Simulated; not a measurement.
# Tl2Mg2, a composed functional: a self-consistent calculation at fixed positions

Program: an electronic-structure code (development build), plane waves with its own PAW datasets. The cell is a crystal's, with a point defect. It was generated, and needn't be a real material.

## Input

Lengths are in Å, energies in eV and positions fractional. Keys for the starting density, mixing and convergence are left out.

```yaml
crystal:
  lattice:
    - [3.60915, -0.017625, -3.59885]
    - [-0.013298, 3.604693, 0.004328]
    - [3.636528, -0.00897, 3.626229]
  atoms:
    - { symbol: Tl, position: [0.946599, 0.000627, 0.00981] }
    - { symbol: Mg, position: [0.502423, 0.970463, 0.504106] }
    - { symbol: Tl, position: [0.022258, 0.496078, 0.483449] }
    - { symbol: Mg, position: [0.515403, 0.494311, 0.993658] }
kpoints:
  mp_grid: { grid: [4, 5, 4], shift: [0.5, 0.5, 0.0] }
magnetization:
  spin_polarized: false
scf:
  occupations: { method: gaussian, width: 0.0216 }
  lower_state_search: "off"
hamiltonian:
  pseudopotentials: { kind: paw }
  xc: { exchange: rpw86, correlation: pbe }
basis:
  ecutwfc: 420
```

## Result

- Free energy: -26920.1089 eV per cell, -6730.0272 eV per atom (its zero depends on the PAW datasets)
- Energy extrapolated to zero smearing: -26920.1086 eV per cell
- Valence electrons: 46
- k-points at the start of the run: 40
- Spin: not polarised

Electrons near each atom are the smooth valence density's integral over a sphere (radii in Å: Tl 1.40, Mg 1.40). The spheres may overlap, only waves up to 11 Å⁻¹ are summed, and the values aren't ionic charges.

| Atom | Electrons |
|---|---|
| Tl 1 | 11.38 |
| Mg 2 | 8.88 |
| Tl 3 | 11.36 |
| Mg 4 | 8.91 |

Long-wave Fourier components of the smooth valence density, as its integral over the cell times exp(-iG·r), in electrons:

| h k l | d, Å | Re | Im |
|---|---|---|---|
| 0 0 1 | 5.136 | 0.03 | -1.11 |
| 1 0 0 | 5.097 | 2.61 | 2.89 |
| 1 0 1 | 3.623 | -0.30 | 2.67 |
| 1 0 -1 | 3.612 | -0.32 | 6.30 |
| 0 1 0 | 3.605 | -0.13 | 0.91 |
| 0 1 -1 | 2.955 | -0.25 | -1.59 |
| 1 -1 0 | 2.953 | -0.22 | 3.82 |
| 0 1 1 | 2.946 | -0.37 | -1.22 |
| 1 1 0 | 2.933 | -0.23 | 1.32 |
| 0 0 2 | 2.568 | 24.4 | 0.66 |
| 1 -1 1 | 2.565 | 24.0 | -0.88 |
| 1 -1 -1 | 2.555 | 23.5 | -1.57 |
| 1 1 -1 | 2.549 | 23.6 | 1.53 |
| 2 0 0 | 2.548 | 22.7 | 0.46 |

This state isn't known to be the ground state.
